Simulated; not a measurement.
# K6O6, r2SCAN: a self-consistent calculation at fixed positions

Program: an electronic-structure code (development build), plane waves with its own PAW datasets. The cell is a known structure type with other elements put in, at an estimated volume. It was generated, and needn't be a real material.

## Input

Lengths are in Å, energies in eV and positions fractional. Keys for the starting density, mixing and convergence are left out.

```yaml
crystal:
  lattice:
    - [7.121073, 0.0, 0.0]
    - [-3.560536, 6.167035, 0.0]
    - [0.0, 0.0, 5.115977]
  atoms:
    - { symbol: K, position: [0.295, 0.0, 0.0] }
    - { symbol: K, position: [0.705, 0.705, 0.0] }
    - { symbol: K, position: [0.0, 0.295, 0.0] }
    - { symbol: K, position: [0.632, 0.0, 0.5] }
    - { symbol: K, position: [0.368, 0.368, 0.5] }
    - { symbol: K, position: [0.0, 0.632, 0.5] }
    - { symbol: O, position: [0.0, 0.0, 0.668] }
    - { symbol: O, position: [0.0, 0.0, 0.332] }
    - { symbol: O, position: [0.33333, 0.66667, 0.168] }
    - { symbol: O, position: [0.33334, 0.66667, 0.832] }
    - { symbol: O, position: [0.66667, 0.33333, 0.168] }
    - { symbol: O, position: [0.66667, 0.33334, 0.832] }
kpoints:
  mp_grid: { grid: [3, 3, 4], shift: [0.0, 0.0, 0.5] }
magnetization:
  spin_polarized: false
scf:
  occupations: { method: fermi_dirac, width: 0.0267 }
  lower_state_search: "off"
hamiltonian:
  pseudopotentials: { kind: paw }
  xc: r2scan
basis:
  ecutwfc: 500
```

## Result

- Free energy: -12663.7612 eV per cell, -1055.3134 eV per atom (its zero depends on the PAW datasets)
- Energy extrapolated to zero smearing: -12663.7612 eV per cell
- Valence electrons: 90
- k-points at the start of the run: 6
- Spin: not polarised

Electrons near each atom are the smooth valence density's integral over a sphere (radii in Å: K 1.40, O 0.95). The spheres may overlap, only waves up to 11 Å⁻¹ are summed, and the values aren't ionic charges.

| Atom | Electrons |
|---|---|
| K 1 | 7.91 |
| K 2 | 7.91 |
| K 3 | 7.91 |
| K 4 | 7.87 |
| K 5 | 7.87 |
| K 6 | 7.87 |
| O 7 | 5.48 |
| O 8 | 5.48 |
| O 9 | 5.48 |
| O 10 | 5.48 |
| O 11 | 5.48 |
| O 12 | 5.48 |

Long-wave Fourier components of the smooth valence density, as the integral over the cell of the density times exp(-iG·r), in electrons:

| h k l | d, Å | Re | Im |
|---|---|---|---|
| 0 1 0 | 6.167 | 0.69 | 0.00 |
| 1 0 0 | 6.167 | 0.69 | 0.00 |
| 1 -1 0 | 6.167 | 0.69 | 0.00 |
| 0 0 1 | 5.116 | 5.64 | 0.00 |
| 0 1 1 | 3.938 | -5.26 | 0.00 |
| 0 1 -1 | 3.938 | -5.26 | 0.00 |
| 1 0 1 | 3.938 | -5.26 | 0.00 |
| 1 0 -1 | 3.938 | -5.26 | 0.00 |
| 1 -1 1 | 3.938 | -5.26 | 0.00 |
| 1 -1 -1 | 3.938 | -5.26 | 0.00 |
| 1 1 0 | 3.561 | 13.1 | 0.08 |
| 1 -2 0 | 3.561 | 13.1 | 0.08 |
| 2 -1 0 | 3.561 | 13.1 | -0.08 |
| 0 2 0 | 3.083 | 0.71 | 0.00 |

This state isn't known to be the ground state.
